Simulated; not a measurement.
# Np2Sn6, PBE: a self-consistent calculation at fixed positions

Program: an electronic-structure code (development build), plane waves with its own PAW datasets. The cell matches entry 1522518 of the Crystallography Open Database, at 1.045 times its volume per atom.

## Input

Lengths are in Å, energies in eV and positions fractional. Keys for the starting density, mixing and convergence are left out.

```yaml
crystal:
  lattice:
    - [4.69597672, 4.69597672, 0.0]
    - [0.0, 4.69597672, 4.69597672]
    - [4.69597672, 0.0, 4.69597672]
  atoms:
    - { symbol: Np, position: [0.0, 0.0, 0.0], spin: 3.0 }
    - { symbol: Np, position: [0.5, 0.5, 0.5], spin: -3.0 }
    - { symbol: Sn, position: [0.0, 0.5, 0.0] }
    - { symbol: Sn, position: [0.5, 0.0, 0.5] }
    - { symbol: Sn, position: [0.0, 0.0, 0.5] }
    - { symbol: Sn, position: [0.5, 0.5, 0.0] }
    - { symbol: Sn, position: [0.0, 0.5, 0.5] }
    - { symbol: Sn, position: [0.5, 0.0, 0.0] }
kpoints:
  mp_grid: { grid: [4, 4, 4], shift: [0.0, 0.0, 0.0] }
magnetization:
  spin_polarized: true
scf:
  occupations: { method: fermi_dirac, width: 0.0333 }
hamiltonian:
  pseudopotentials: { kind: paw }
  xc: pbe
basis:
  ecutwfc: 420
```

## Result

- Free energy: -65276.0927 eV per cell, -8159.5116 eV per atom (its zero depends on the PAW datasets)
- Energy extrapolated to zero smearing: -65276.0684 eV per cell
- Valence electrons: 114
- k-points at the start of the run: 36 (the crystal's symmetry wasn't imposed)
- Spin: collinear
- Total spin moment of the cell: about 0.0 μB

Electrons near each atom are the smooth valence density's integral over a sphere (radii in Å: Np 1.40, Sn 1.40). The spheres may overlap, only waves up to 11 Å⁻¹ are summed, and the values aren't ionic charges. The spin moments are the program's own, from other spheres that don't overlap.

| Atom | Electrons | Spin moment, μB |
|---|---|---|
| Np 1 | 12.11 | 3.91 |
| Np 2 | 12.11 | -3.91 |
| Sn 3 | 12.23 | 0.00 |
| Sn 4 | 12.23 | 0.00 |
| Sn 5 | 12.23 | 0.00 |
| Sn 6 | 12.23 | 0.00 |
| Sn 7 | 12.23 | 0.00 |
| Sn 8 | 12.23 | 0.00 |

Long-wave Fourier components of the smooth valence density, as the integral over the cell of the density times exp(-iG·r), in electrons:

| h k l | d, Å | Re | Im |
|---|---|---|---|
| 1 1 0 | 4.696 | -1.05 | 0.00 |
| 0 1 1 | 4.696 | -1.04 | 0.00 |
| 1 0 1 | 4.696 | -1.05 | 0.00 |
| 1 2 1 | 3.321 | -2.86 | 0.00 |
| 1 -1 0 | 3.321 | -2.86 | 0.00 |
| 2 1 1 | 3.321 | -2.85 | 0.00 |
| 0 1 -1 | 3.321 | -2.85 | 0.00 |
| 1 0 -1 | 3.321 | -2.86 | 0.00 |
| 1 1 2 | 3.321 | -2.86 | 0.00 |
| 0 2 0 | 2.711 | 55.6 | 0.00 |
| 2 0 0 | 2.711 | 55.6 | 0.00 |
| 0 0 2 | 2.711 | 55.6 | 0.00 |
| 2 2 2 | 2.711 | 55.6 | 0.00 |
| 2 2 0 | 2.348 | 46.7 | 0.00 |

This state isn't known to be the ground state. An open f shell has many self-consistent states, and a run often ends in a higher one.
